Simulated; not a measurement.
# Hg4Yb4, PBE: a self-consistent calculation at fixed positions

Program: an electronic-structure code (development build), plane waves with its own PAW datasets. The cell is disordered. It was generated, and needn't be a real material.

## Input

Lengths are in Å, energies in eV and positions fractional. Keys for the starting density, mixing and convergence are left out.

```yaml
crystal:
  lattice:
    - [6.276817, -0.935155, -2.119534]
    - [0.211671, 6.096099, 0.507233]
    - [0.382015, -0.875022, 5.249882]
  atoms:
    - { symbol: Hg, position: [0.309663, 0.455985, 0.005268] }
    - { symbol: Hg, position: [0.534039, 0.825145, 0.622896] }
    - { symbol: Hg, position: [0.038155, 0.872589, 0.252132] }
    - { symbol: Hg, position: [0.397254, 0.272484, 0.48552] }
    - { symbol: Yb, position: [0.185246, 0.980805, 0.803683] }
    - { symbol: Yb, position: [0.64686, 0.044269, 0.190123] }
    - { symbol: Yb, position: [0.0176, 0.458961, 0.497623] }
    - { symbol: Yb, position: [0.736893, 0.499321, 0.922132] }
kpoints:
  mp_grid: { grid: [3, 3, 4], shift: [0.0, 0.0, 0.0] }
magnetization:
  spin_polarized: false
scf:
  occupations: { method: fermi_dirac }
  lower_state_search: "off"
hamiltonian:
  pseudopotentials: { kind: paw }
  xc: pbe
basis:
  ecutwfc: 420
```

## Result

- Free energy: -110434.5482 eV per cell, -13804.3185 eV per atom (its zero depends on the PAW datasets)
- Energy extrapolated to zero smearing: -110434.3823 eV per cell
- Valence electrons: 176
- k-points at the start of the run: 19
- Spin: not polarised

Electrons near each atom are the smooth valence density's integral over a sphere (radii in Å: Hg 1.40, Yb 1.40). The spheres may overlap, only waves up to 11 Å⁻¹ are summed, and the values aren't ionic charges.

| Atom | Electrons |
|---|---|
| Hg 1 | 18.67 |
| Hg 2 | 18.66 |
| Hg 3 | 18.76 |
| Hg 4 | 18.73 |
| Yb 5 | 22.14 |
| Yb 6 | 22.12 |
| Yb 7 | 22.12 |
| Yb 8 | 22.13 |

Long-wave Fourier components of the smooth valence density, as the integral over the cell of the density times exp(-iG·r), in electrons:

| h k l | d, Å | Re | Im |
|---|---|---|---|
| 1 0 0 | 6.446 | -5.70 | -11.3 |
| 0 1 0 | 6.028 | 0.58 | -2.73 |
| 0 0 1 | 5.170 | -0.26 | 2.49 |
| 1 -1 0 | 4.788 | -1.89 | -16.9 |
| 1 0 -1 | 4.594 | -20.0 | 19.5 |
| 0 1 -1 | 4.163 | 3.96 | 17.7 |
| 1 1 0 | 4.097 | -17.1 | 4.55 |
| 0 1 1 | 3.723 | -9.67 | -7.96 |
| 1 -1 -1 | 3.672 | 3.16 | -20.8 |
| 1 0 1 | 3.638 | 9.03 | 4.24 |
| 1 1 -1 | 3.636 | -21.3 | -0.40 |
| 1 -1 1 | 3.373 | 27.5 | -4.09 |
| 2 0 0 | 3.223 | 1.16 | -25.3 |
| 2 0 -1 | 3.079 | -54.4 | 9.58 |

This state isn't known to be the ground state.
